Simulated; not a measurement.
# N2Ti2I2, revPBE0: a self-consistent calculation at fixed positions

Program: an electronic-structure code (development build), plane waves with its own PAW datasets. The cell is strained, with displaced atoms. It was generated, and needn't be a real material.

## Input

Lengths are in Å, energies in eV and positions fractional. Keys for the starting density, mixing and convergence are left out.

```yaml
crystal:
  lattice:
    - [3.82643, -0.056208, 0.016295]
    - [-0.050133, 3.392698, -0.070496]
    - [0.037026, -0.179599, 8.707089]
  atoms:
    - { symbol: "N", position: [0.994071, 0.007373, 0.972821] }
    - { symbol: "N", position: [0.502255, 0.495289, 0.035539] }
    - { symbol: Ti, position: [0.998367, 0.506772, 0.067756], spin: 1.0 }
    - { symbol: Ti, position: [0.479816, 0.987474, 0.921996], spin: 1.0 }
    - { symbol: I, position: [0.974623, 0.995941, 0.320301] }
    - { symbol: I, position: [0.506063, 0.498504, 0.678914] }
kpoints:
  mp_grid: { grid: [3, 3, 1], shift: [0, 0, 0] }
magnetization:
  spin_polarized: true
scf:
  occupations: { method: cold, width: 0.0578 }
hamiltonian:
  pseudopotentials: { kind: paw }
  xc: revpbe0
basis:
  ecutwfc: 420
```

## Result

The hybrid ran on the mesh above. Its free energy and density were then corrected to a 5×5×2 mesh, by adding the change that a revPBE run showed between the two meshes.

- Free energy: -20822.2692 eV per cell, -3470.3782 eV per atom (its zero depends on the PAW datasets)
- Valence electrons: 68
- k-points at the start of the run: 5
- Spin: collinear
- Total spin moment of the cell: about 0.0 μB

Electrons near each atom are the smooth valence density's integral over a sphere (radii in Å: N 1.02, Ti 1.40, I 1.40). The spheres may overlap, only waves up to 11 Å⁻¹ are summed, and the values aren't ionic charges. The spin moments are the program's own, from other spheres that don't overlap.

| Atom | Electrons | Spin moment, μB |
|---|---|---|
| N 1 | 5.24 | 0.02 |
| N 2 | 5.17 | 0.01 |
| Ti 3 | 12.12 | -0.04 |
| Ti 4 | 11.84 | -0.04 |
| I 5 | 15.21 | 0.05 |
| I 6 | 15.22 | 0.01 |

Long-wave Fourier components of the smooth valence density, as its integral over the cell times exp(-iG·r), in electrons:

| h k l | d, Å | Re | Im |
|---|---|---|---|
| 0 0 1 | 8.701 | 15.7 | 0.32 |
| 0 0 2 | 4.351 | 2.33 | 0.24 |
| 1 0 0 | 3.825 | -0.07 | 1.58 |
| 1 0 1 | 3.511 | 2.18 | -27.6 |
| 1 0 -1 | 3.492 | -1.32 | 24.4 |
| 0 1 0 | 3.389 | -0.02 | 0.86 |
| 0 1 -1 | 3.203 | -0.35 | 11.8 |
| 0 1 1 | 3.115 | 0.04 | -10.6 |
| 0 0 3 | 2.900 | 27.5 | -0.05 |
| 1 0 2 | 2.884 | 0.77 | 5.05 |
| 1 0 -2 | 2.862 | 1.03 | -8.05 |
| 0 1 -2 | 2.729 | -0.16 | -27.2 |
| 0 1 2 | 2.622 | -1.04 | 26.4 |
| 1 -1 0 | 2.574 | 11.0 | 0.23 |

This state isn't known to be the ground state. A hybrid can settle in a wrong state on a partly filled d or f shell, so these values are doubtful.
